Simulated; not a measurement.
# BaCaGe3, r2SCAN: a self-consistent calculation at fixed positions

Program: an electronic-structure code (development build), plane waves with its own PAW datasets. The cell is a known structure type with other elements put in, then strained and with its atoms displaced. It was generated, and needn't be a real material.

## Input

Lengths are in Å, energies in eV and positions fractional. Keys for the starting density, mixing and convergence are left out.

```yaml
crystal:
  lattice:
    - [-0.005635, 4.847691, -0.033939]
    - [4.899777, -0.005635, -0.050305]
    - [2.503477, 2.459083, -5.293361]
  atoms:
    - { symbol: Ba, position: [0.99393, 0.996955, 0.999777] }
    - { symbol: Ca, position: [0.640373, 0.641213, 0.708252] }
    - { symbol: Ge, position: [0.398445, 0.419435, 0.188152] }
    - { symbol: Ge, position: [0.754727, 0.245841, 0.492389] }
    - { symbol: Ge, position: [0.231174, 0.761974, 0.510272] }
kpoints:
  mp_grid: { grid: [4, 4, 4], shift: [0.0, 0.0, 0.5] }
magnetization:
  spin_polarized: false
scf:
  occupations: { method: fermi_dirac, width: 0.0165 }
  lower_state_search: "off"
hamiltonian:
  pseudopotentials: { kind: paw }
  xc: r2scan
basis:
  ecutwfc: 500
```

## Result

- Free energy: -20694.6128 eV per cell, -4138.9226 eV per atom (its zero depends on the PAW datasets)
- Energy extrapolated to zero smearing: -20694.6092 eV per cell
- Valence electrons: 62
- k-points at the start of the run: 32
- Spin: not polarised

Electrons near each atom are the smooth valence density's integral over a sphere (radii in Å: Ba 1.40, Ca 1.40, Ge 1.40). The spheres may overlap, only waves up to 11 Å⁻¹ are summed, and the values aren't ionic charges.

| Atom | Electrons |
|---|---|
| Ba 1 | 7.42 |
| Ca 2 | 8.91 |
| Ge 3 | 12.77 |
| Ge 4 | 12.86 |
| Ge 5 | 12.89 |

Long-wave Fourier components of the smooth valence density, as its integral over the cell times exp(-iG·r), in electrons:

| h k l | d, Å | Re | Im |
|---|---|---|---|
| 0 0 1 | 5.250 | -15.2 | -3.43 |
| 0 1 1 | 4.476 | -10.0 | 1.42 |
| 1 0 1 | 4.425 | -8.81 | 0.16 |
| 0 1 0 | 4.404 | -7.79 | 0.27 |
| 1 0 0 | 4.377 | -6.48 | -0.85 |
| 1 -1 0 | 3.450 | 0.10 | 0.06 |
| 1 1 1 | 3.441 | -0.04 | 0.01 |
| 1 1 2 | 2.912 | 23.7 | -3.45 |
| 1 -1 -1 | 2.889 | 22.8 | 5.35 |
| 1 -1 1 | 2.877 | 25.2 | -1.72 |
| 0 1 2 | 2.877 | 13.8 | 7.10 |
| 1 0 2 | 2.857 | 8.80 | 7.53 |
| 1 1 0 | 2.846 | 24.6 | 3.80 |
| 0 1 -1 | 2.820 | 9.02 | -7.08 |

This state isn't known to be the ground state.
